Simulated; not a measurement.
# HgSe2Co2, HSE06: a self-consistent calculation at fixed positions

Program: an electronic-structure code (development build), plane waves with its own PAW datasets. The cell is a known structure type with other elements put in, at an estimated volume. It was generated, and needn't be a real material.

## Input

Lengths are in Å, energies in eV and positions fractional. Keys for the starting density, mixing and convergence are left out.

```yaml
crystal:
  lattice:
    - [0.0, 3.744053, 0.0]
    - [3.744053, 0.0, 0.0]
    - [1.872026, 1.872026, -6.566848]
  atoms:
    - { symbol: Hg, position: [0.0, 0.0, 0.0] }
    - { symbol: Se, position: [0.3537, 0.3537, 0.2926] }
    - { symbol: Se, position: [0.6463, 0.6463, 0.7074] }
    - { symbol: Co, position: [0.75, 0.25, 0.5] }
    - { symbol: Co, position: [0.25, 0.75, 0.5] }
kpoints:
  mp_grid: { grid: [3, 3, 2], shift: [0, 0, 0] }
magnetization:
  spin_polarized: false
scf:
  occupations: { method: fermi_dirac, width: 0.0167 }
hamiltonian:
  pseudopotentials: { kind: paw }
  xc: hse06
basis:
  ecutwfc: 420
```

## Result

The hybrid ran on the mesh above. Its free energy and density were then corrected to a 5×5×3 mesh, by adding the change that a PBE run showed between the two meshes.

- Free energy: -35005.0340 eV per cell, -7001.0068 eV per atom (its zero depends on the PAW datasets)
- Valence electrons: 86
- k-points at the start of the run: 8
- Spin: not polarised

Electrons near each atom are the smooth valence density's integral over a sphere (radii in Å: Hg 1.40, Se 1.40, Co 1.39). The spheres may overlap, only waves up to 11 Å⁻¹ are summed, and the values aren't ionic charges.

| Atom | Electrons |
|---|---|
| Hg 1 | 18.55 |
| Se 2 | 15.24 |
| Se 3 | 15.24 |
| Co 4 | 17.15 |
| Co 5 | 17.15 |

Long-wave Fourier components of the smooth valence density, as its integral over the cell times exp(-iG·r), in electrons:

| h k l | d, Å | Re | Im |
|---|---|---|---|
| 0 0 1 | 6.567 | -21.4 | 0.00 |
| 0 1 0 | 3.601 | -0.23 | 0.00 |
| 0 1 1 | 3.601 | -0.23 | 0.00 |
| 1 0 0 | 3.601 | -0.23 | 0.00 |
| 1 0 1 | 3.601 | -0.23 | 0.00 |
| 0 0 2 | 3.283 | 20.2 | 0.00 |
| 0 1 2 | 2.845 | 31.3 | 0.00 |
| 0 1 -1 | 2.845 | 31.3 | 0.00 |
| 1 0 2 | 2.845 | 31.3 | 0.00 |
| 1 0 -1 | 2.845 | 31.3 | 0.00 |
| 1 1 1 | 2.647 | 7.49 | 0.00 |
| 1 -1 0 | 2.647 | 7.49 | 0.00 |
| 1 1 0 | 2.455 | 27.8 | 0.00 |
| 1 1 2 | 2.455 | 27.8 | 0.00 |

This state isn't known to be the ground state.
